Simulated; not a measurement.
# Ir4Sm2, PBEsol: a self-consistent calculation at fixed positions

Program: an electronic-structure code (development build), plane waves with its own PAW datasets. The cell is a known structure type with other elements put in, then strained and with its atoms displaced. It was generated, and needn't be a real material.

## Input

Lengths are in Å, energies in eV and positions fractional. Keys for the starting density, mixing and convergence are left out.

```yaml
crystal:
  lattice:
    - [-0.055698, 3.787062, 3.705241]
    - [3.759216, -0.110747, 3.760291]
    - [3.777776, 3.860671, -0.129307]
  atoms:
    - { symbol: Ir, position: [0.653338, 0.614812, 0.611351] }
    - { symbol: Ir, position: [0.180798, 0.591269, 0.612516] }
    - { symbol: Ir, position: [0.599924, 0.572734, 0.146129] }
    - { symbol: Ir, position: [0.636754, 0.117747, 0.554058] }
    - { symbol: Sm, position: [0.964825, 0.037513, 0.027541] }
    - { symbol: Sm, position: [0.240584, 0.210701, 0.274406] }
kpoints:
  mp_grid: { grid: [4, 4, 4], shift: [0.5, 0.5, 0.0] }
magnetization:
  spin_polarized: false
scf:
  occupations: { method: fermi_dirac, width: 0.0788 }
  lower_state_search: "off"
hamiltonian:
  pseudopotentials: { kind: paw }
  xc: pbesol
basis:
  ecutwfc: 420
```

## Result

- Free energy: -63479.3421 eV per cell, -10579.8903 eV per atom (its zero depends on the PAW datasets)
- Energy extrapolated to zero smearing: -63478.8711 eV per cell
- Valence electrons: 100
- k-points at the start of the run: 32
- Spin: not polarised

Electrons near each atom are the smooth valence density's integral over a sphere (radii in Å: Ir 1.40, Sm 1.40). The spheres may overlap, only waves up to 11 Å⁻¹ are summed, and the values aren't ionic charges.

| Atom | Electrons |
|---|---|
| Ir 1 | 16.10 |
| Ir 2 | 16.16 |
| Ir 3 | 16.26 |
| Ir 4 | 16.31 |
| Sm 5 | 13.96 |
| Sm 6 | 13.89 |

Long-wave Fourier components of the smooth valence density, as its integral over the cell times exp(-iG·r), in electrons:

| h k l | d, Å | Re | Im |
|---|---|---|---|
| 0 0 1 | 4.500 | -14.9 | -2.70 |
| 0 1 0 | 4.469 | -8.84 | -1.34 |
| 1 0 0 | 4.387 | -9.03 | 7.45 |
| 1 1 1 | 4.301 | -0.79 | -14.4 |
| 1 0 1 | 3.876 | 6.35 | 1.95 |
| 0 1 1 | 3.796 | -3.66 | -6.27 |
| 1 1 0 | 3.794 | 6.78 | -2.00 |
| 0 1 -1 | 2.779 | 16.8 | 3.13 |
| 1 -1 0 | 2.726 | 15.6 | 4.24 |
| 1 0 -1 | 2.710 | 14.3 | -0.91 |
| 1 1 2 | 2.698 | 11.9 | 1.68 |
| 1 2 1 | 2.657 | 12.6 | 2.37 |
| 2 1 1 | 2.648 | 14.1 | 14.3 |
| 1 -1 1 | 2.362 | 12.1 | -15.3 |

This state isn't known to be the ground state.
